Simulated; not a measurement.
# O4Bi2Tb2, PBE: a self-consistent calculation at fixed positions

Program: an electronic-structure code (development build), plane waves with its own PAW datasets. The cell is a known structure type with other elements put in, then strained and with its atoms displaced. It was generated, and needn't be a real material.

## Input

Lengths are in Å, energies in eV and positions fractional. Keys for the starting density, mixing and convergence are left out.

```yaml
crystal:
  lattice:
    - [1.681292, 2.897545, -0.011869]
    - [-1.680699, 2.897203, -0.008341]
    - [-0.013278, -0.043909, 12.195649]
  atoms:
    - { symbol: O, position: [0.335957, 0.32668, 0.428148] }
    - { symbol: O, position: [0.650392, 0.673764, 0.930301] }
    - { symbol: O, position: [0.328613, 0.332107, 0.072929] }
    - { symbol: O, position: [0.673902, 0.657119, 0.568976] }
    - { symbol: Bi, position: [0.693196, 0.663793, 0.250548] }
    - { symbol: Bi, position: [0.337204, 0.347913, 0.752815] }
    - { symbol: Tb, position: [0.005001, 0.993218, 0.500909] }
    - { symbol: Tb, position: [0.023425, 0.984098, 0.996784] }
kpoints:
  mp_grid: { grid: [6, 6, 2], shift: [0.0, 0.0, 0.5] }
magnetization:
  spin_polarized: false
scf:
  occupations: { method: fermi_dirac }
  lower_state_search: "off"
hamiltonian:
  pseudopotentials: { kind: paw }
  xc: pbe
basis:
  ecutwfc: 420
```

## Result

- Free energy: -46943.5822 eV per cell, -5867.9478 eV per atom (its zero depends on the PAW datasets)
- Energy extrapolated to zero smearing: -46943.0049 eV per cell
- Valence electrons: 92
- k-points at the start of the run: 36
- Spin: not polarised

Electrons near each atom are the smooth valence density's integral over a sphere (radii in Å: O 0.95, Bi 1.40, Tb 1.40). The spheres may overlap, only waves up to 11 Å⁻¹ are summed, and the values aren't ionic charges.

| Atom | Electrons |
|---|---|
| O 1 | 5.73 |
| O 2 | 5.77 |
| O 3 | 5.72 |
| O 4 | 5.75 |
| Bi 5 | 12.71 |
| Bi 6 | 12.74 |
| Tb 7 | 17.64 |
| Tb 8 | 17.66 |

Long-wave Fourier components of the smooth valence density, as its integral over the cell times exp(-iG·r), in electrons:

| h k l | d, Å | Re | Im |
|---|---|---|---|
| 0 0 1 | 12.195 | 0.17 | 0.27 |
| 0 0 2 | 6.098 | 22.1 | 0.98 |
| 0 0 3 | 4.065 | -0.63 | 0.97 |
| 0 0 4 | 3.049 | 36.1 | 0.02 |
| 1 0 0 | 2.908 | 7.08 | -1.58 |
| 0 1 0 | 2.908 | 5.75 | 1.77 |
| 1 1 0 | 2.897 | 6.25 | 0.33 |
| 1 0 -1 | 2.832 | -7.21 | -0.81 |
| 0 1 -1 | 2.829 | -5.56 | 0.97 |
| 0 1 1 | 2.827 | 5.84 | 0.59 |
| 1 0 1 | 2.825 | 6.20 | -2.81 |
| 1 1 -1 | 2.823 | 6.00 | -2.83 |
| 1 1 1 | 2.814 | -5.82 | 1.60 |
| 1 0 -2 | 2.631 | 21.0 | -1.95 |

This state isn't known to be the ground state.
